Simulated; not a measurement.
# Sb4Cu4, PBEsol with spin-orbit coupling: a self-consistent calculation at fixed positions

Program: an electronic-structure code (development build), plane waves with its own PAW datasets. The cell is a known structure type with other elements put in, at an estimated volume. It was generated, and needn't be a real material.

## Input

Lengths are in Å, energies in eV and positions fractional. Keys for the starting density, mixing and convergence are left out.

```yaml
crystal:
  lattice:
    - [5.018356, 0.0, 0.0]
    - [0.0, 4.091667, 0.0]
    - [0.0, 0.0, 7.607872]
  atoms:
    - { symbol: Sb, position: [0.25, 0.5, 0.18132] }
    - { symbol: Sb, position: [0.75, 0.5, 0.81868] }
    - { symbol: Cu, position: [0.25, 0.0, 0.41838] }
    - { symbol: Cu, position: [0.75, 0.0, 0.58162] }
    - { symbol: Sb, position: [0.25, 0.0, 0.75927] }
    - { symbol: Sb, position: [0.75, 0.0, 0.24073] }
    - { symbol: Cu, position: [0.0, 0.5, 0.5] }
    - { symbol: Cu, position: [0.5, 0.5, 0.5] }
kpoints:
  mp_grid: { grid: [4, 5, 3], shift: [0.5, 0.0, 0.5] }
magnetization:
  noncollinear: true
  spin_orbit: true
scf:
  occupations: { method: cold, width: 0.1055 }
hamiltonian:
  pseudopotentials: { kind: paw_fr }
  xc: pbesol
basis:
  ecutwfc: 420
```

## Result

- Free energy: -51997.9838 eV per cell, -6499.7480 eV per atom (its zero depends on the PAW datasets)
- Energy extrapolated to zero smearing: -51997.9832 eV per cell
- Valence electrons: 136
- k-points at the start of the run: 12
- Spin: spinor wavefunctions, with every site's spin moment under 0.01 μB

Electrons near each atom are the smooth valence density's integral over a sphere (radii in Å: Sb 1.40, Cu 1.40). The spheres may overlap, only waves up to 11 Å⁻¹ are summed, and the values aren't ionic charges.

| Atom | Electrons |
|---|---|
| Sb 1 | 13.05 |
| Sb 2 | 13.05 |
| Cu 3 | 18.87 |
| Cu 4 | 18.87 |
| Sb 5 | 13.04 |
| Sb 6 | 13.04 |
| Cu 7 | 18.81 |
| Cu 8 | 18.81 |

Long-wave Fourier components of the smooth valence density, as its integral over the cell times exp(-iG·r), in electrons:

| h k l | d, Å | Re | Im |
|---|---|---|---|
| 0 0 1 | 7.608 | -54.8 | 0.00 |
| 1 0 1 | 4.189 | -14.1 | 0.00 |
| 1 0 -1 | 4.189 | 14.1 | 0.00 |
| 0 1 0 | 4.092 | -0.03 | 0.00 |
| 0 0 2 | 3.804 | 14.1 | 0.00 |
| 0 1 1 | 3.604 | -3.26 | 0.00 |
| 0 1 -1 | 3.604 | -3.26 | 0.00 |
| 1 0 2 | 3.031 | 13.5 | 0.00 |
| 1 0 -2 | 3.031 | -13.5 | 0.00 |
| 1 1 1 | 2.927 | 18.9 | 0.00 |
| 1 1 -1 | 2.927 | -18.9 | 0.00 |
| 1 -1 1 | 2.927 | 18.9 | 0.00 |
| 1 -1 -1 | 2.927 | -18.9 | 0.00 |
| 0 1 2 | 2.786 | -19.2 | 0.00 |

This state isn't known to be the ground state.
